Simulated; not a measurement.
# K2Fe2Te6, PBEsol: a self-consistent calculation at fixed positions

Program: an electronic-structure code (development build), plane waves with its own PAW datasets. The cell is a known structure type with other elements put in, at an estimated volume. It was generated, and needn't be a real material.

## Input

Lengths are in Å, energies in eV and positions fractional. Keys for the starting density, mixing and convergence are left out.

```yaml
crystal:
  lattice:
    - [4.93047358, 0.0, 0.0]
    - [0.0, 4.93047358, 0.0]
    - [0.0, 0.0, 9.86094717]
  atoms:
    - { symbol: K, position: [0.0, 0.0, 0.0] }
    - { symbol: K, position: [0.0, 0.0, 0.5] }
    - { symbol: Fe, position: [0.5, 0.5, 0.25] }
    - { symbol: Fe, position: [0.5, 0.5, 0.75] }
    - { symbol: Te, position: [0.5, 0.5, 0.0] }
    - { symbol: Te, position: [0.5, 0.5, 0.5] }
    - { symbol: Te, position: [0.0, 0.5, 0.25] }
    - { symbol: Te, position: [0.0, 0.5, 0.75] }
    - { symbol: Te, position: [0.5, 0.0, 0.25] }
    - { symbol: Te, position: [0.5, 0.0, 0.75] }
kpoints:
  mp_grid: { grid: [4, 4, 2], shift: [0.5, 0.5, 0.0] }
magnetization:
  spin_polarized: false
scf:
  occupations: { method: cold, width: 0.1893 }
hamiltonian:
  pseudopotentials: { kind: paw }
  xc: pbesol
basis:
  ecutwfc: 420
```

## Result

- Free energy: -53337.9391 eV per cell, -5333.7939 eV per atom (its zero depends on the PAW datasets)
- Energy extrapolated to zero smearing: -53337.9333 eV per cell
- Valence electrons: 146
- k-points at the start of the run: 6
- Spin: not polarised

Electrons near each atom are the smooth valence density's integral over a sphere (radii in Å: K 1.40, Fe 1.40, Te 1.40). The spheres may overlap, only waves up to 11 Å⁻¹ are summed, and the values aren't ionic charges.

| Atom | Electrons |
|---|---|
| K 1 | 7.92 |
| K 2 | 7.92 |
| Fe 3 | 16.32 |
| Fe 4 | 16.32 |
| Te 5 | 14.22 |
| Te 6 | 14.22 |
| Te 7 | 14.19 |
| Te 8 | 14.19 |
| Te 9 | 14.19 |
| Te 10 | 14.19 |

Long-wave Fourier components of the smooth valence density, as its integral over the cell times exp(-iG·r), in electrons:

| h k l | d, Å | Re | Im |
|---|---|---|---|
| 0 0 2 | 4.931 | -39.6 | 0.00 |
| 0 1 0 | 4.931 | -39.7 | 0.00 |
| 1 0 0 | 4.931 | -39.7 | 0.00 |
| 0 1 2 | 3.486 | 15.0 | 0.00 |
| 0 1 -2 | 3.486 | 15.0 | 0.00 |
| 1 0 2 | 3.486 | 15.0 | 0.00 |
| 1 0 -2 | 3.486 | 15.0 | 0.00 |
| 1 1 0 | 3.486 | 15.0 | 0.00 |
| 1 -1 0 | 3.486 | 15.0 | 0.00 |
| 1 1 2 | 2.847 | 40.8 | 0.00 |
| 1 1 -2 | 2.847 | 40.8 | 0.00 |
| 1 -1 2 | 2.847 | 40.8 | 0.00 |
| 1 -1 -2 | 2.847 | 40.8 | 0.00 |
| 0 0 4 | 2.465 | 74.7 | 0.00 |

This state isn't known to be the ground state.
